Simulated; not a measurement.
# Ag5Eu, a composed functional: a self-consistent calculation at fixed positions

Program: an electronic-structure code (development build), plane waves with its own PAW datasets. The cell is strained, with displaced atoms. It was generated, and needn't be a real material.

## Input

Lengths are in Å, energies in eV and positions fractional. Keys for the starting density, mixing and convergence are left out.

```yaml
crystal:
  lattice:
    - [5.453607, 0.031296, 4.5e-05]
    - [-2.6997, 4.702711, -0.011217]
    - [3.7e-05, -0.010681, 4.513698]
  atoms:
    - { symbol: Ag, position: [0.341121, 0.664722, 0.009057] }
    - { symbol: Ag, position: [0.598884, 0.348411, 0.992834] }
    - { symbol: Ag, position: [0.48961, 0.013013, 0.50857] }
    - { symbol: Ag, position: [0.536277, 0.526059, 0.529854] }
    - { symbol: Ag, position: [0.033687, 0.536858, 0.455043] }
    - { symbol: Eu, position: [0.990762, 0.98166, 0.978675] }
kpoints:
  mp_grid: { grid: [4, 4, 4], shift: [0.5, 0.0, 0.5] }
magnetization:
  spin_polarized: false
scf:
  occupations: { method: fermi_dirac }
  lower_state_search: standard
hamiltonian:
  pseudopotentials: { kind: paw }
  xc: { exchange: r2scan, correlation: pbe }
basis:
  ecutwfc: 500
```

## Result

- Free energy: -46789.2821 eV per cell, -7798.2137 eV per atom (its zero depends on the PAW datasets)
- Energy extrapolated to zero smearing: -46789.1843 eV per cell
- Valence electrons: 112
- k-points at the start of the run: 32
- Spin: not polarised

Electrons near each atom are the smooth valence density's integral over a sphere (radii in Å: Ag 1.40, Eu 1.40). The spheres may overlap, only waves up to 11 Å⁻¹ are summed, and the values aren't ionic charges.

| Atom | Electrons |
|---|---|
| Ag 1 | 18.33 |
| Ag 2 | 18.37 |
| Ag 3 | 18.26 |
| Ag 4 | 18.41 |
| Ag 5 | 18.27 |
| Eu 6 | 14.67 |

Long-wave Fourier components of the smooth valence density, as its integral over the cell times exp(-iG·r), in electrons:

| h k l | d, Å | Re | Im |
|---|---|---|---|
| 1 0 0 | 4.745 | -24.6 | -4.17 |
| 0 1 0 | 4.718 | -19.9 | 7.19 |
| 1 -1 0 | 4.698 | -10.1 | -6.11 |
| 0 0 1 | 4.514 | -2.25 | 0.91 |
| 1 0 -1 | 3.274 | 8.03 | 3.27 |
| 0 1 -1 | 3.269 | 6.21 | -5.55 |
| 1 0 1 | 3.267 | 3.25 | -7.81 |
| 1 -1 1 | 3.259 | 18.7 | 8.32 |
| 0 1 1 | 3.254 | 9.18 | 1.03 |
| 1 -1 -1 | 3.251 | 15.6 | -6.14 |
| 1 1 0 | 2.738 | 19.9 | 5.67 |
| 2 -1 0 | 2.727 | 15.9 | 16.3 |
| 1 -2 0 | 2.711 | 18.0 | 3.46 |
| 2 0 0 | 2.373 | 35.3 | -6.89 |

This state isn't known to be the ground state.
